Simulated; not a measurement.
# Mg4Yb2, r2SCAN +U: a self-consistent calculation at fixed positions

Program: an electronic-structure code (development build), plane waves with its own PAW datasets. The cell is a known structure type with other elements put in, then strained and with its atoms displaced. It was generated, and needn't be a real material.

## Input

Lengths are in Å, energies in eV and positions fractional. Keys for the starting density, mixing and convergence are left out.

```yaml
crystal:
  lattice:
    - [-0.017102, 3.883618, 3.915648]
    - [3.77755, -0.127777, 4.026324]
    - [3.547525, 3.764269, 0.102248]
  atoms:
    - { symbol: Mg, position: [0.631101, 0.611618, 0.638706] }
    - { symbol: Mg, position: [0.127965, 0.632587, 0.601611] }
    - { symbol: Mg, position: [0.623929, 0.630819, 0.119058] }
    - { symbol: Mg, position: [0.617396, 0.128577, 0.624117] }
    - { symbol: Yb, position: [0.986955, 0.013123, 0.996514] }
    - { symbol: Yb, position: [0.249823, 0.251548, 0.250251] }
kpoints:
  mp_grid: { grid: [4, 4, 4], shift: [0.0, 0.5, 0.0] }
magnetization:
  spin_polarized: false
scf:
  occupations: { method: cold, width: 0.0788 }
hamiltonian:
  pseudopotentials: { kind: paw }
  xc: r2scan
  hubbard:
    projectors: all-electron-ortho-atomic
    sites: [{ species: Yb, l: f, u_eff: 2.31 }]
basis:
  ecutwfc: 500
```

## Result

- Free energy: -35314.5518 eV per cell, -5885.7586 eV per atom (its zero depends on the PAW datasets)
- Energy extrapolated to zero smearing: -35314.5520 eV per cell
- Valence electrons: 88
- k-points at the start of the run: 32
- Spin: not polarised

Electrons near each atom are the smooth valence density's integral over a sphere (radii in Å: Mg 1.40, Yb 1.40). The spheres may overlap, only waves up to 11 Å⁻¹ are summed, and the values aren't ionic charges.

| Atom | Electrons |
|---|---|
| Mg 1 | 9.35 |
| Mg 2 | 9.35 |
| Mg 3 | 9.37 |
| Mg 4 | 9.33 |
| Yb 5 | 22.26 |
| Yb 6 | 22.26 |

Eigenvalues of the Hubbard occupation matrices (for one spin):

- Yb 5 4f: 0.98 0.98 0.99 0.99 0.99 0.99 0.99
- Yb 6 4f: 0.98 0.98 0.99 0.99 0.99 0.99 0.99

Long-wave Fourier components of the smooth valence density, as its integral over the cell times exp(-iG·r), in electrons:

| h k l | d, Å | Re | Im |
|---|---|---|---|
| 0 1 0 | 4.597 | 7.72 | -9.90 |
| 1 0 0 | 4.420 | 7.72 | -6.56 |
| 1 1 1 | 4.391 | 9.10 | 7.44 |
| 0 0 1 | 4.232 | 7.70 | -7.64 |
| 1 1 0 | 3.915 | 0.46 | 0.13 |
| 1 0 1 | 3.881 | -2.05 | 1.97 |
| 0 1 1 | 3.661 | 0.86 | -0.86 |
| 2 1 1 | 2.757 | 31.1 | 2.21 |
| 0 1 -1 | 2.756 | 30.9 | -1.22 |
| 1 -1 0 | 2.755 | 30.9 | 1.51 |
| 1 2 1 | 2.752 | 31.1 | -1.58 |
| 1 0 -1 | 2.602 | 30.1 | 2.83 |
| 1 1 2 | 2.580 | 29.7 | 2.73 |
| 1 2 0 | 2.398 | 22.5 | 22.7 |

This state isn't known to be the ground state.
